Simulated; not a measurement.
# In, a composed functional: a self-consistent calculation at fixed positions

Program: an electronic-structure code (development build), plane waves with its own PAW datasets. The system is an isolated atom, molecule or cluster in a periodic box.

## Input

Lengths are in Å, energies in eV and positions fractional. Keys for the starting density, mixing and convergence are left out.

```yaml
crystal:
  lattice:
    - [10.78354, 0.0, 0.0]
    - [0.0, 10.78354, 0.0]
    - [0.0, 0.0, 10.78354]
  atoms:
    - { symbol: In, position: [0.5, 0.5, 0.5], spin: 1.0 }
kpoints:
  mp_grid: { grid: [1, 1, 1], shift: [0.0, 0.0, 0.0] }
magnetization:
  spin_polarized: true
scf:
  occupations: { method: gaussian, width: 0.0235 }
hamiltonian:
  pseudopotentials: { kind: paw }
  xc: { exchange: r2scan, correlation: pbesol }
basis:
  ecutwfc: 500
```

## Result

- Free energy: -5618.1982 eV per cell, -5618.1982 eV per atom (its zero depends on the PAW datasets)
- Energy extrapolated to zero smearing: -5618.1982 eV per cell
- Valence electrons: 13
- k-points at the start of the run: 1 (the crystal's symmetry wasn't imposed)
- Spin: collinear
- Total spin moment of the cell: about 1.0 μB

Electrons near each atom are the smooth valence density's integral over a sphere (radii in Å: In 1.40). The spheres may overlap, only waves up to 11 Å⁻¹ are summed, and the values aren't ionic charges. The spin moments are the program's own, from other spheres that don't overlap.

| Atom | Electrons | Spin moment, μB |
|---|---|---|
| In 1 | 11.23 | 1.00 |

Long-wave Fourier components of the smooth valence density, as its integral over the cell times exp(-iG·r), in electrons:

| h k l | d, Å | Re | Im |
|---|---|---|---|
| 0 0 1 | 10.784 | -12.3 | 0.00 |
| 0 1 0 | 10.784 | -12.3 | 0.00 |
| 1 0 0 | 10.784 | -12.3 | 0.00 |
| 0 1 1 | 7.625 | 11.5 | 0.00 |
| 0 1 -1 | 7.625 | 11.8 | 0.00 |
| 1 0 1 | 7.625 | 11.5 | 0.00 |
| 1 0 -1 | 7.625 | 11.8 | 0.00 |
| 1 1 0 | 7.625 | 11.5 | 0.00 |
| 1 -1 0 | 7.625 | 11.8 | 0.00 |
| 1 1 1 | 6.226 | -10.7 | 0.00 |
| 1 1 -1 | 6.226 | -11.2 | 0.00 |
| 1 -1 1 | 6.226 | -11.2 | 0.00 |
| 1 -1 -1 | 6.226 | -11.2 | 0.00 |
| 0 0 2 | 5.392 | 10.6 | 0.00 |

This state isn't known to be the ground state.
